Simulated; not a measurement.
# Rb4O4Ru2, PBE with on-site exact exchange: a self-consistent calculation at fixed positions

Program: an electronic-structure code (development build), plane waves with its own PAW datasets. The cell is a known structure type with other elements put in, at an estimated volume. It was generated, and needn't be a real material.

## Input

Lengths are in Å, energies in eV and positions fractional. Keys for the starting density, mixing and convergence are left out.

```yaml
crystal:
  lattice:
    - [4.26734753, 4.26734753, 0.0]
    - [6.40102181, 2.13367428, -6.73290369]
    - [2.13367428, 6.40102181, -6.73290369]
  atoms:
    - { symbol: Rb, position: [0.1902, 0.1549, 0.1549] }
    - { symbol: Rb, position: [0.6902, 0.6549, 0.6549] }
    - { symbol: Rb, position: [0.3098, 0.3451, 0.3451] }
    - { symbol: Rb, position: [0.8098, 0.8451, 0.8451] }
    - { symbol: O, position: [0.2546, 0.8727, 0.8727] }
    - { symbol: O, position: [0.7546, 0.3727, 0.3727] }
    - { symbol: O, position: [0.2454, 0.6273, 0.6273] }
    - { symbol: O, position: [0.7454, 0.1273, 0.1273] }
    - { symbol: Ru, position: [0.0, 0.0, 0.0] }
    - { symbol: Ru, position: [0.5, 0.5, 0.5] }
kpoints:
  mp_grid: { grid: [4, 3, 3], shift: [0.5, 0.0, 0.0] }
magnetization:
  spin_polarized: false
scf:
  occupations: { method: fermi_dirac }
hamiltonian:
  pseudopotentials: { kind: paw }
  xc: pbe
  hubbard:
    projectors: all-electron-ortho-atomic
    sites: [{ species: Ru, l: d, exx: { coeff: 0.28 } }]
basis:
  ecutwfc: 420
```

## Result

- Free energy: -27079.8232 eV per cell, -2707.9823 eV per atom (its zero depends on the PAW datasets)
- Energy extrapolated to zero smearing: -27079.8124 eV per cell
- Valence electrons: 92
- k-points at the start of the run: 12
- Spin: not polarised

Electrons near each atom are the smooth valence density's integral over a sphere (radii in Å: Rb 1.40, O 0.95, Ru 1.40). The spheres may overlap, only waves up to 11 Å⁻¹ are summed, and the values aren't ionic charges.

| Atom | Electrons |
|---|---|
| Rb 1 | 7.47 |
| Rb 2 | 7.47 |
| Rb 3 | 7.47 |
| Rb 4 | 7.47 |
| O 5 | 5.76 |
| O 6 | 5.76 |
| O 7 | 5.76 |
| O 8 | 5.76 |
| Ru 9 | 16.09 |
| Ru 10 | 16.09 |

Eigenvalues of the Hubbard occupation matrices (for one spin):

- Ru 9 4d: 0.34 0.34 0.65 0.99 0.99
- Ru 10 4d: 0.34 0.34 0.65 0.99 0.99

Long-wave Fourier components of the smooth valence density, as its integral over the cell times exp(-iG·r), in electrons:

| h k l | d, Å | Re | Im |
|---|---|---|---|
| 0 1 1 | 6.733 | 17.4 | 0.00 |
| 1 2 1 | 4.068 | 25.3 | 0.00 |
| 1 0 1 | 4.068 | 25.3 | 0.00 |
| 1 1 0 | 4.068 | 25.3 | 0.00 |
| 1 1 2 | 4.068 | 25.3 | 0.00 |
| 0 2 2 | 3.366 | -11.7 | 0.00 |
| 1 0 -1 | 3.093 | 22.9 | 0.00 |
| 1 2 3 | 3.093 | 22.9 | 0.00 |
| 1 3 2 | 3.093 | 22.9 | 0.00 |
| 1 -1 0 | 3.093 | 22.9 | 0.00 |
| 2 2 2 | 3.018 | 53.6 | 0.00 |
| 0 1 -1 | 3.018 | 53.7 | 0.00 |
| 2 1 1 | 2.754 | 10.9 | 0.00 |
| 2 3 3 | 2.754 | 10.9 | 0.00 |

This state isn't known to be the ground state.
